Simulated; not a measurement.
# CaScS2, PBE: a self-consistent calculation at fixed positions

Program: an electronic-structure code (development build), plane waves with its own PAW datasets. The cell is a known structure type with other elements put in, then strained and with its atoms displaced. It was generated, and needn't be a real material.

## Input

Lengths are in Å, energies in eV and positions fractional. Keys for the starting density, mixing and convergence are left out.

```yaml
crystal:
  lattice:
    - [1.831018, 3.206805, 0.123355]
    - [-2.025344, 3.319, 0.088849]
    - [0.12555, -1.959478, 6.525449]
  atoms:
    - { symbol: Ca, position: [0.994788, 0.967485, 0.019052] }
    - { symbol: Sc, position: [0.66228, 0.353323, 0.476501] }
    - { symbol: S, position: [0.201923, 0.328623, 0.750745] }
    - { symbol: S, position: [0.749657, 0.696516, 0.271489] }
kpoints:
  mp_grid: { grid: [6, 5, 3], shift: [0.0, 0.5, 0.5] }
magnetization:
  spin_polarized: false
scf:
  occupations: { method: fermi_dirac }
  lower_state_search: "off"
hamiltonian:
  pseudopotentials: { kind: paw }
  xc: pbe
basis:
  ecutwfc: 420
```

## Result

- Free energy: -5763.4373 eV per cell, -1440.8593 eV per atom (its zero depends on the PAW datasets)
- Energy extrapolated to zero smearing: -5763.3851 eV per cell
- Valence electrons: 33
- k-points at the start of the run: 46
- Spin: not polarised

Electrons near each atom are the smooth valence density's integral over a sphere (radii in Å: Ca 1.40, Sc 1.40, S 1.32). The spheres may overlap, only waves up to 11 Å⁻¹ are summed, and the values aren't ionic charges.

| Atom | Electrons |
|---|---|
| Ca 1 | 8.60 |
| Sc 2 | 9.74 |
| S 3 | 5.44 |
| S 4 | 5.56 |

Long-wave Fourier components of the smooth valence density, as its integral over the cell times exp(-iG·r), in electrons:

| h k l | d, Å | Re | Im |
|---|---|---|---|
| 0 0 1 | 6.585 | -1.57 | -2.34 |
| 0 1 0 | 3.364 | -0.74 | -4.11 |
| 0 0 2 | 3.292 | 6.20 | 1.42 |
| 1 0 0 | 3.214 | 3.42 | 6.06 |
| 0 1 -1 | 3.203 | 5.11 | 6.67 |
| 1 1 -1 | 3.177 | 1.04 | 4.02 |
| 1 1 0 | 3.152 | 6.64 | 0.30 |
| 1 0 -1 | 3.026 | 2.81 | -6.27 |
| 0 1 1 | 2.824 | 12.6 | 5.09 |
| 1 0 1 | 2.768 | 13.6 | -4.62 |
| 1 1 -2 | 2.638 | 13.3 | 0.94 |
| 1 1 1 | 2.597 | -1.42 | 0.34 |
| 0 1 -2 | 2.559 | 1.98 | -1.04 |
| 1 0 -2 | 2.441 | 3.13 | 6.32 |

This state isn't known to be the ground state.
